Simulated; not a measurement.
# Co6Cd3ScB2, r2SCAN: a self-consistent calculation at fixed positions

Program: an electronic-structure code (development build), plane waves with its own PAW datasets. The cell is a stack of two films. It was generated, and needn't be a real material.

## Input

Lengths are in Å, energies in eV and positions fractional. Keys for the starting density, mixing and convergence are left out.

```yaml
crystal:
  lattice:
    - [3.251423, -0.01513, -0.017074]
    - [0.022912, -4.886553, 0.004535]
    - [-0.062738, -0.011004, 11.763819]
  atoms:
    - { symbol: Co, position: [0.912908, 0.922139, 0.090774] }
    - { symbol: Co, position: [0.991251, 0.409869, 0.296252] }
    - { symbol: Co, position: [0.03728, 0.930394, 0.502008] }
    - { symbol: Cd, position: [0.477937, 0.462668, 0.102959] }
    - { symbol: Cd, position: [0.517799, 0.950607, 0.30416] }
    - { symbol: Cd, position: [0.522813, 0.469803, 0.511492] }
    - { symbol: Sc, position: [0.60861, 0.156976, 0.668411] }
    - { symbol: B, position: [0.612788, 0.630521, 0.788334] }
    - { symbol: B, position: [0.663196, 0.179649, 0.909382] }
    - { symbol: Co, position: [0.138249, 0.868569, 0.847839] }
    - { symbol: Co, position: [0.113263, 0.389829, 0.855397] }
    - { symbol: Co, position: [0.167186, 0.645156, 0.677181] }
kpoints:
  mp_grid: { grid: [6, 4, 2], shift: [0.5, 0.5, 0.5] }
magnetization:
  spin_polarized: false
scf:
  occupations: { method: fermi_dirac }
  lower_state_search: "off"
hamiltonian:
  pseudopotentials: { kind: paw }
  xc: r2scan
basis:
  ecutwfc: 500
```

## Result

- Free energy: -58039.6674 eV per cell, -4836.6389 eV per atom (its zero depends on the PAW datasets)
- Energy extrapolated to zero smearing: -58039.3995 eV per cell
- Valence electrons: 179
- k-points at the start of the run: 24
- Spin: not polarised

Electrons near each atom are the smooth valence density's integral over a sphere (radii in Å: Co 1.39, Cd 1.40, Sc 1.40, B 1.15). The spheres may overlap, only waves up to 11 Å⁻¹ are summed, and the values aren't ionic charges.

| Atom | Electrons |
|---|---|
| Co 1 | 16.10 |
| Co 2 | 16.14 |
| Co 3 | 16.39 |
| Cd 4 | 18.70 |
| Cd 5 | 18.71 |
| Cd 6 | 18.94 |
| Sc 7 | 9.63 |
| B 8 | 2.96 |
| B 9 | 2.64 |
| Co 10 | 16.94 |
| Co 11 | 17.22 |
| Co 12 | 17.15 |

Long-wave Fourier components of the smooth valence density, as its integral over the cell times exp(-iG·r), in electrons:

| h k l | d, Å | Re | Im |
|---|---|---|---|
| 0 0 1 | 11.763 | -7.34 | 1.80 |
| 0 0 2 | 5.882 | -6.81 | -1.58 |
| 0 1 0 | 4.886 | -9.18 | 9.21 |
| 0 1 1 | 4.516 | -7.44 | -9.36 |
| 0 1 -1 | 4.510 | 7.78 | 4.77 |
| 0 0 3 | 3.921 | -19.4 | -0.43 |
| 0 1 2 | 3.762 | 7.93 | 10.4 |
| 0 1 -2 | 3.755 | -5.49 | -8.78 |
| 1 0 0 | 3.251 | 12.6 | -17.3 |
| 1 0 -1 | 3.142 | -14.2 | -18.8 |
| 1 0 1 | 3.125 | 34.0 | 14.4 |
| 0 1 3 | 3.061 | 14.8 | -1.93 |
| 0 1 -3 | 3.055 | -5.45 | -1.50 |
| 0 0 4 | 2.941 | -13.3 | -41.7 |

This state isn't known to be the ground state.
